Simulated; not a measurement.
# Ba2CaOsAs6, PBE: a self-consistent calculation at fixed positions

Program: an electronic-structure code (development build), plane waves with its own PAW datasets. The cell is a known structure type with other elements put in, at an estimated volume. It was generated, and needn't be a real material.

## Input

Lengths are in Å, energies in eV and positions fractional. Keys for the starting density, mixing and convergence are left out.

```yaml
crystal:
  lattice:
    - [0.0, 4.886891, 4.886891]
    - [4.886891, 0.0, 4.886891]
    - [4.886891, 4.886891, 0.0]
  atoms:
    - { symbol: Ba, position: [0.25, 0.25, 0.25] }
    - { symbol: Ba, position: [0.75, 0.75, 0.75] }
    - { symbol: Ca, position: [0.5, 0.5, 0.5] }
    - { symbol: Os, position: [0.0, 0.0, 0.0] }
    - { symbol: As, position: [0.767, 0.233, 0.233] }
    - { symbol: As, position: [0.233, 0.767, 0.233] }
    - { symbol: As, position: [0.233, 0.767, 0.767] }
    - { symbol: As, position: [0.767, 0.233, 0.767] }
    - { symbol: As, position: [0.233, 0.233, 0.767] }
    - { symbol: As, position: [0.767, 0.767, 0.233] }
kpoints:
  mp_grid: { grid: [3, 3, 3], shift: [0.0, 0.0, 0.0] }
magnetization:
  spin_polarized: false
scf:
  occupations: { method: fermi_dirac }
  lower_state_search: "off"
hamiltonian:
  pseudopotentials: { kind: paw }
  xc: pbe
basis:
  ecutwfc: 420
```

## Result

- Free energy: -54238.3484 eV per cell, -5423.8348 eV per atom (its zero depends on the PAW datasets)
- Energy extrapolated to zero smearing: -54238.2206 eV per cell
- Valence electrons: 136
- k-points at the start of the run: 4
- Spin: not polarised

Electrons near each atom are the smooth valence density's integral over a sphere (radii in Å: Ba 1.40, Ca 1.40, Os 1.40, As 1.40). The spheres may overlap, only waves up to 11 Å⁻¹ are summed, and the values aren't ionic charges.

| Atom | Electrons |
|---|---|
| Ba 1 | 7.37 |
| Ba 2 | 7.37 |
| Ca 3 | 9.01 |
| Os 4 | 15.86 |
| As 5 | 14.23 |
| As 6 | 14.23 |
| As 7 | 14.23 |
| As 8 | 14.23 |
| As 9 | 14.23 |
| As 10 | 14.23 |

Long-wave Fourier components of the smooth valence density, as its integral over the cell times exp(-iG·r), in electrons:

| h k l | d, Å | Re | Im |
|---|---|---|---|
| 0 1 0 | 5.643 | 13.6 | 0.00 |
| 1 0 0 | 5.643 | 13.6 | 0.00 |
| 0 0 1 | 5.643 | 13.6 | 0.00 |
| 1 1 1 | 5.643 | 13.6 | 0.00 |
| 0 1 1 | 4.887 | 33.7 | 0.00 |
| 1 0 1 | 4.887 | 33.7 | 0.00 |
| 1 1 0 | 4.887 | 33.7 | 0.00 |
| 1 2 1 | 3.456 | 4.31 | 0.00 |
| 1 -1 0 | 3.456 | 4.31 | 0.00 |
| 2 1 1 | 3.456 | 4.31 | 0.00 |
| 0 1 -1 | 3.456 | 4.31 | 0.00 |
| 1 0 -1 | 3.456 | 4.31 | 0.00 |
| 1 1 2 | 3.456 | 4.31 | 0.00 |
| 0 2 1 | 2.947 | 1.47 | 0.00 |

This state isn't known to be the ground state.
